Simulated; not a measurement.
# O9C3Ca2Na2, a composed functional: a self-consistent calculation at fixed positions

Program: an electronic-structure code (development build), plane waves with its own PAW datasets. The cell matches entry 7236867 of the Crystallography Open Database, at 1.044 times its volume per atom.

## Input

Lengths are in Å, energies in eV and positions fractional. Keys for the starting density, mixing and convergence are left out.

```yaml
crystal:
  lattice:
    - [-5.043453, 0.0, 0.0]
    - [0.0, -5.613529, 3.614762]
    - [0.0, 5.613529, 3.614762]
  atoms:
    - { symbol: O, position: [0.5, 0.879, 0.2752] }
    - { symbol: O, position: [0.5, 0.2752, 0.879] }
    - { symbol: O, position: [0.2747, 0.87226, 0.56374] }
    - { symbol: O, position: [0.7253, 0.56374, 0.87226] }
    - { symbol: O, position: [0.7253, 0.87226, 0.56374] }
    - { symbol: O, position: [0.2747, 0.56374, 0.87226] }
    - { symbol: C, position: [0.5, 0.8768, 0.4672] }
    - { symbol: C, position: [0.5, 0.4672, 0.8768] }
    - { symbol: O, position: [0.0, 0.0437, 0.0437] }
    - { symbol: O, position: [0.0, 0.2116, 0.4142] }
    - { symbol: O, position: [0.0, 0.4142, 0.2116] }
    - { symbol: C, position: [0.0, 0.2273, 0.2273] }
    - { symbol: Ca, position: [0.0, 0.21475, 0.78111] }
    - { symbol: Ca, position: [0.0, 0.78111, 0.21475] }
    - { symbol: Na, position: [0.5, 0.9293, 0.9293] }
    - { symbol: Na, position: [0.0, 0.6154, 0.6154] }
kpoints:
  mp_grid: { grid: [4, 3, 3], shift: [0.5, 0.0, 0.0] }
magnetization:
  spin_polarized: false
scf:
  occupations: { method: cold, width: 0.0406 }
  lower_state_search: "off"
hamiltonian:
  pseudopotentials: { kind: paw }
  xc: { exchange: r2scan, correlation: pbe }
basis:
  ecutwfc: 500
```

## Result

- Free energy: -12505.5420 eV per cell, -781.5964 eV per atom (its zero depends on the PAW datasets)
- Energy extrapolated to zero smearing: -12505.5420 eV per cell
- Valence electrons: 104
- k-points at the start of the run: 8
- Spin: not polarised

Electrons near each atom are the smooth valence density's integral over a sphere (radii in Å: O 0.95, C 1.06, Ca 1.40, Na 1.40). The spheres may overlap, only waves up to 11 Å⁻¹ are summed, and the values aren't ionic charges.

| Atom | Electrons |
|---|---|
| O 1 | 5.99 |
| O 2 | 5.99 |
| O 3 | 5.98 |
| O 4 | 5.98 |
| O 5 | 5.98 |
| O 6 | 5.98 |
| C 7 | 5.75 |
| C 8 | 5.75 |
| O 9 | 5.96 |
| O 10 | 5.99 |
| O 11 | 5.99 |
| C 12 | 5.74 |
| Ca 13 | 8.37 |
| Ca 14 | 8.37 |
| Na 15 | 8.24 |
| Na 16 | 8.39 |

Long-wave Fourier components of the smooth valence density, as its integral over the cell times exp(-iG·r), in electrons:

| h k l | d, Å | Re | Im |
|---|---|---|---|
| 0 0 1 | 6.078 | 6.88 | 8.27 |
| 0 1 0 | 6.078 | 6.88 | 8.27 |
| 0 1 -1 | 5.614 | -8.98 | 0.00 |
| 1 0 0 | 5.043 | 14.6 | 0.00 |
| 1 0 1 | 3.881 | -9.10 | -11.3 |
| 1 0 -1 | 3.881 | -9.10 | 11.3 |
| 1 1 0 | 3.881 | -9.10 | -11.3 |
| 1 -1 0 | 3.881 | -9.10 | 11.3 |
| 1 1 -1 | 3.752 | 11.7 | 0.00 |
| 1 -1 1 | 3.752 | 11.7 | 0.00 |
| 0 1 1 | 3.615 | -2.26 | -17.4 |
| 0 1 -2 | 3.324 | -1.77 | 10.4 |
| 0 2 -1 | 3.324 | -1.77 | -10.4 |
| 0 0 2 | 3.039 | -1.37 | 8.70 |

This state isn't known to be the ground state.
